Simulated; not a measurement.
# S8Au2P2, PBE: a self-consistent calculation at fixed positions

Program: an electronic-structure code (development build), plane waves with its own PAW datasets. The cell is disordered. It was generated, and needn't be a real material.

## Input

Lengths are in Å, energies in eV and positions fractional. Keys for the starting density, mixing and convergence are left out.

```yaml
crystal:
  lattice:
    - [7.140479, -0.00607, 1.165139]
    - [-0.617499, 6.124314, 0.072544]
    - [-0.093561, 0.429214, 7.740361]
  atoms:
    - { symbol: S, position: [0.799391, 0.695033, 0.532791] }
    - { symbol: S, position: [0.941778, 0.475639, 0.214187] }
    - { symbol: S, position: [0.702033, 0.684027, 0.933167] }
    - { symbol: S, position: [0.81666, 0.994685, 0.191663] }
    - { symbol: S, position: [0.142245, 0.948297, 0.913098] }
    - { symbol: S, position: [0.855524, 0.181423, 0.546312] }
    - { symbol: Au, position: [0.088104, 0.451571, 0.802311] }
    - { symbol: Au, position: [0.567155, 0.171098, 0.909471] }
    - { symbol: S, position: [0.480885, 0.34367, 0.528981] }
    - { symbol: S, position: [0.409819, 0.827183, 0.6087] }
    - { symbol: P, position: [0.175189, 0.978051, 0.343273] }
    - { symbol: P, position: [0.366532, 0.58809, 0.218815] }
kpoints:
  mp_grid: { grid: [3, 3, 3], shift: [0.0, 0.0, 0.5] }
magnetization:
  spin_polarized: false
scf:
  occupations: { method: fermi_dirac }
  lower_state_search: "off"
hamiltonian:
  pseudopotentials: { kind: paw }
  xc: pbe
basis:
  ecutwfc: 420
```

## Result

- Free energy: -35008.8296 eV per cell, -2917.4025 eV per atom (its zero depends on the PAW datasets)
- Energy extrapolated to zero smearing: -35008.6227 eV per cell
- Valence electrons: 96
- k-points at the start of the run: 14
- Spin: not polarised

Electrons near each atom are the smooth valence density's integral over a sphere (radii in Å: S 1.32, Au 1.40, P 1.39). The spheres may overlap, only waves up to 11 Å⁻¹ are summed, and the values aren't ionic charges.

| Atom | Electrons |
|---|---|
| S 1 | 4.74 |
| S 2 | 4.75 |
| S 3 | 4.78 |
| S 4 | 4.76 |
| S 5 | 4.77 |
| S 6 | 4.77 |
| Au 7 | 17.42 |
| Au 8 | 17.43 |
| S 9 | 4.76 |
| S 10 | 4.76 |
| P 11 | 3.62 |
| P 12 | 3.62 |

Long-wave Fourier components of the smooth valence density, as its integral over the cell times exp(-iG·r), in electrons:

| h k l | d, Å | Re | Im |
|---|---|---|---|
| 0 0 1 | 7.639 | 11.9 | 20.1 |
| 1 0 0 | 7.111 | 1.95 | 4.33 |
| 0 1 0 | 6.105 | -4.78 | -11.4 |
| 1 0 1 | 5.667 | 1.64 | 0.44 |
| 0 1 1 | 4.977 | 11.8 | -15.4 |
| 1 -1 0 | 4.905 | -17.1 | 0.92 |
| 1 0 -1 | 4.841 | -7.63 | 2.45 |
| 0 1 -1 | 4.585 | -7.20 | -0.56 |
| 1 1 0 | 4.400 | -10.7 | 12.5 |
| 1 -1 1 | 4.206 | -11.9 | -17.7 |
| 1 1 1 | 4.102 | -14.3 | -2.48 |
| 1 -1 -1 | 4.053 | -7.95 | 9.50 |
| 0 0 2 | 3.820 | -0.08 | 16.4 |
| 1 0 2 | 3.609 | -13.9 | 10.7 |

This state isn't known to be the ground state.
